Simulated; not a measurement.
# Se4Sm4, r2SCAN: a self-consistent calculation at fixed positions

Program: an electronic-structure code (development build), plane waves with its own PAW datasets. The cell is a slab in vacuum. It was generated, and needn't be a real material.

## Input

Lengths are in Å, energies in eV and positions fractional. Keys for the starting density, mixing and convergence are left out.

```yaml
crystal:
  lattice:
    - [4.162463, 0.0, 0.0]
    - [0.12003, -13.699606, 0.0]
    - [0.0, 0.0, 19.52119804]
  atoms:
    - { symbol: Se, position: [0.066526, 0.245435, 0.49835952] }
    - { symbol: Se, position: [0.573931, 0.74564, 0.43782455] }
    - { symbol: Se, position: [0.571493, 0.997515, 0.56231803] }
    - { symbol: Se, position: [0.564014, 0.501586, 0.56457591] }
    - { symbol: Sm, position: [0.081575, 0.615057, 0.50788615] }
    - { symbol: Sm, position: [0.625745, 0.130645, 0.4354241] }
    - { symbol: Sm, position: [0.068224, 0.869645, 0.49649308] }
    - { symbol: Sm, position: [0.592011, 0.392255, 0.44820923] }
kpoints:
  mp_grid: { grid: [4, 2, 1], shift: [0.0, 0.0, 0.0] }
magnetization:
  spin_polarized: false
scf:
  occupations: { method: fermi_dirac }
hamiltonian:
  pseudopotentials: { kind: paw }
  xc: r2scan
efield:
  axis: 3
  dipole_correction: true
basis:
  ecutwfc: 500
```

## Result

- Free energy: -54934.4648 eV per cell, -6866.8081 eV per atom (its zero depends on the PAW datasets)
- Energy extrapolated to zero smearing: -54934.1851 eV per cell
- Valence electrons: 128
- k-points at the start of the run: 6
- Spin: not polarised

Electrons near each atom are the smooth valence density's integral over a sphere (radii in Å: Se 1.40, Sm 1.40). The spheres may overlap, only waves up to 11 Å⁻¹ are summed, and the values aren't ionic charges.

| Atom | Electrons |
|---|---|
| Se 1 | 15.09 |
| Se 2 | 15.09 |
| Se 3 | 14.96 |
| Se 4 | 15.15 |
| Sm 5 | 13.69 |
| Sm 6 | 13.70 |
| Sm 7 | 13.63 |
| Sm 8 | 13.71 |

Long-wave Fourier components of the smooth valence density, as the integral over the cell of the density times exp(-iG·r), in electrons:

| h k l | d, Å | Re | Im |
|---|---|---|---|
| 0 0 1 | 19.521 | -120 | -4.51 |
| 0 1 0 | 13.700 | -2.49 | 0.94 |
| 0 1 1 | 11.214 | 0.79 | -2.12 |
| 0 1 -1 | 11.214 | 4.28 | 0.00 |
| 0 0 2 | 9.761 | 99.3 | 7.83 |
| 0 1 2 | 7.949 | 0.47 | 3.02 |
| 0 1 -2 | 7.949 | -5.68 | -0.41 |
| 0 2 0 | 6.850 | 2.90 | -1.70 |
| 0 0 3 | 6.507 | -70.5 | -9.46 |
| 0 2 1 | 6.463 | -2.10 | 18.1 |
| 0 2 -1 | 6.463 | -1.05 | -15.7 |
| 0 1 3 | 5.878 | -1.25 | -3.24 |
| 0 1 -3 | 5.878 | 6.40 | 0.28 |
| 0 2 2 | 5.607 | -1.45 | -30.2 |

This state isn't known to be the ground state. Spin polarisation was switched off, and a magnetic state may lie much lower.
